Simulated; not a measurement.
# Cu2Al4, PBE: a self-consistent calculation at fixed positions

Program: an electronic-structure code (development build), plane waves with its own PAW datasets. The cell is strained, with displaced atoms. It was generated, and needn't be a real material.

## Input

Lengths are in Å, energies in eV and positions fractional. Keys for the starting density, mixing and convergence are left out.

```yaml
crystal:
  lattice:
    - [-0.072429, -0.125735, 4.650062]
    - [3.041544, -3.145605, 2.358187]
    - [3.085212, 3.116845, -2.448289]
  atoms:
    - { symbol: Cu, position: [0.236819, 0.01138, 0.009212] }
    - { symbol: Cu, position: [0.735653, 0.992185, 0.007928] }
    - { symbol: Al, position: [0.695945, 0.479374, 0.853374] }
    - { symbol: Al, position: [0.155047, 0.178452, 0.476533] }
    - { symbol: Al, position: [0.364312, 0.471497, 0.190171] }
    - { symbol: Al, position: [0.849839, 0.813885, 0.452804] }
kpoints:
  mp_grid: { grid: [5, 4, 4], shift: [0.5, 0.5, 0.0] }
magnetization:
  spin_polarized: false
scf:
  occupations: { method: methfessel_paxton, width: 0.021 }
  lower_state_search: "off"
hamiltonian:
  pseudopotentials: { kind: paw }
  xc: pbe
basis:
  ecutwfc: 420
```

## Result

- Free energy: -15400.6897 eV per cell, -2566.7816 eV per atom (its zero depends on the PAW datasets)
- Energy extrapolated to zero smearing: -15400.6897 eV per cell
- Valence electrons: 50
- k-points at the start of the run: 40
- Spin: not polarised

Electrons near each atom are the smooth valence density's integral over a sphere (radii in Å: Cu 1.40, Al 1.40). The spheres may overlap, only waves up to 11 Å⁻¹ are summed, and the values aren't ionic charges.

| Atom | Electrons |
|---|---|
| Cu 1 | 19.12 |
| Cu 2 | 19.13 |
| Al 3 | 2.23 |
| Al 4 | 2.22 |
| Al 5 | 2.21 |
| Al 6 | 2.22 |

Long-wave Fourier components of the smooth valence density, as its integral over the cell times exp(-iG·r), in electrons:

| h k l | d, Å | Re | Im |
|---|---|---|---|
| 0 1 0 | 4.356 | 31.5 | -0.79 |
| 0 0 1 | 4.310 | 31.7 | -2.60 |
| 1 1 -1 | 3.799 | -2.11 | -0.56 |
| 1 0 -1 | 3.756 | -0.23 | 0.26 |
| 1 1 0 | 3.647 | -2.08 | -0.19 |
| 1 0 0 | 3.611 | 0.07 | 0.16 |
| 0 1 -1 | 3.065 | 28.3 | 1.22 |
| 0 1 1 | 3.062 | 28.3 | -2.07 |
| 1 1 -2 | 2.418 | -1.62 | -0.30 |
| 1 0 -2 | 2.406 | 0.31 | -0.05 |
| 1 2 -1 | 2.404 | -2.93 | -0.39 |
| 1 -1 -1 | 2.371 | 1.42 | 0.29 |
| 1 2 0 | 2.363 | -3.25 | -0.23 |
| 1 -1 0 | 2.334 | 1.46 | 0.15 |

This state isn't known to be the ground state.
